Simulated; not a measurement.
# Cs2Er2Zn2Te6, PBE: a self-consistent calculation at fixed positions

Program: an electronic-structure code (development build), plane waves with its own PAW datasets. The cell is strained, with displaced atoms. It was generated, and needn't be a real material.

## Input

Lengths are in Å, energies in eV and positions fractional. Keys for the starting density, mixing and convergence are left out.

```yaml
crystal:
  lattice:
    - [4.379379, 0.010162, 0.006618]
    - [2.170223, -8.399573, 0.170676]
    - [-0.017506, 0.231104, -11.402492]
  atoms:
    - { symbol: Cs, position: [0.765343, 0.523688, 0.749878] }
    - { symbol: Cs, position: [0.2581, 0.537622, 0.218228] }
    - { symbol: Er, position: [0.082515, 0.984444, 0.001011] }
    - { symbol: Er, position: [0.985049, 0.010532, 0.517356] }
    - { symbol: Zn, position: [0.398092, 0.083851, 0.757275] }
    - { symbol: Zn, position: [0.497022, 0.931309, 0.234399] }
    - { symbol: Te, position: [0.356931, 0.224754, 0.935554] }
    - { symbol: Te, position: [0.689015, 0.722186, 0.444917] }
    - { symbol: Te, position: [0.653368, 0.726326, 0.06169] }
    - { symbol: Te, position: [0.445878, 0.229183, 0.569478] }
    - { symbol: Te, position: [0.119691, 0.913272, 0.758807] }
    - { symbol: Te, position: [0.970453, 0.113221, 0.270813] }
kpoints:
  mp_grid: { grid: [4, 2, 2], shift: [0.0, 0.5, 0.0] }
magnetization:
  spin_polarized: false
scf:
  occupations: { method: fermi_dirac }
  lower_state_search: "off"
hamiltonian:
  pseudopotentials: { kind: paw }
  xc: pbe
basis:
  ecutwfc: 420
```

## Result

- Free energy: -84039.9425 eV per cell, -7003.3285 eV per atom (its zero depends on the PAW datasets)
- Energy extrapolated to zero smearing: -84039.3349 eV per cell
- Valence electrons: 182
- k-points at the start of the run: 8
- Spin: not polarised

Electrons near each atom are the smooth valence density's integral over a sphere (radii in Å: Cs 1.40, Er 1.40, Zn 1.40, Te 1.40). The spheres may overlap, only waves up to 11 Å⁻¹ are summed, and the values aren't ionic charges.

| Atom | Electrons |
|---|---|
| Cs 1 | 6.68 |
| Cs 2 | 6.73 |
| Er 3 | 20.04 |
| Er 4 | 20.04 |
| Zn 5 | 11.95 |
| Zn 6 | 11.24 |
| Te 7 | 14.33 |
| Te 8 | 14.07 |
| Te 9 | 14.26 |
| Te 10 | 14.29 |
| Te 11 | 14.52 |
| Te 12 | 14.21 |

Long-wave Fourier components of the smooth valence density, as its integral over the cell times exp(-iG·r), in electrons:

| h k l | d, Å | Re | Im |
|---|---|---|---|
| 0 0 1 | 11.396 | 2.20 | 3.98 |
| 0 1 0 | 8.399 | 69.4 | 0.56 |
| 0 1 -1 | 6.895 | -15.8 | -1.12 |
| 0 1 1 | 6.635 | 16.0 | 11.2 |
| 0 0 2 | 5.698 | 16.3 | -4.35 |
| 0 1 -2 | 4.806 | 4.42 | 2.01 |
| 0 1 2 | 4.630 | 10.6 | 3.52 |
| 1 0 0 | 4.243 | 5.28 | -11.4 |
| 1 1 0 | 4.233 | 2.06 | -18.6 |
| 0 2 0 | 4.200 | 15.9 | -19.3 |
| 0 2 -1 | 3.993 | 8.14 | 4.43 |
| 1 0 1 | 3.985 | 15.5 | -20.2 |
| 1 1 -1 | 3.985 | 3.23 | -12.2 |
| 1 0 -1 | 3.967 | -21.8 | -16.0 |

This state isn't known to be the ground state.
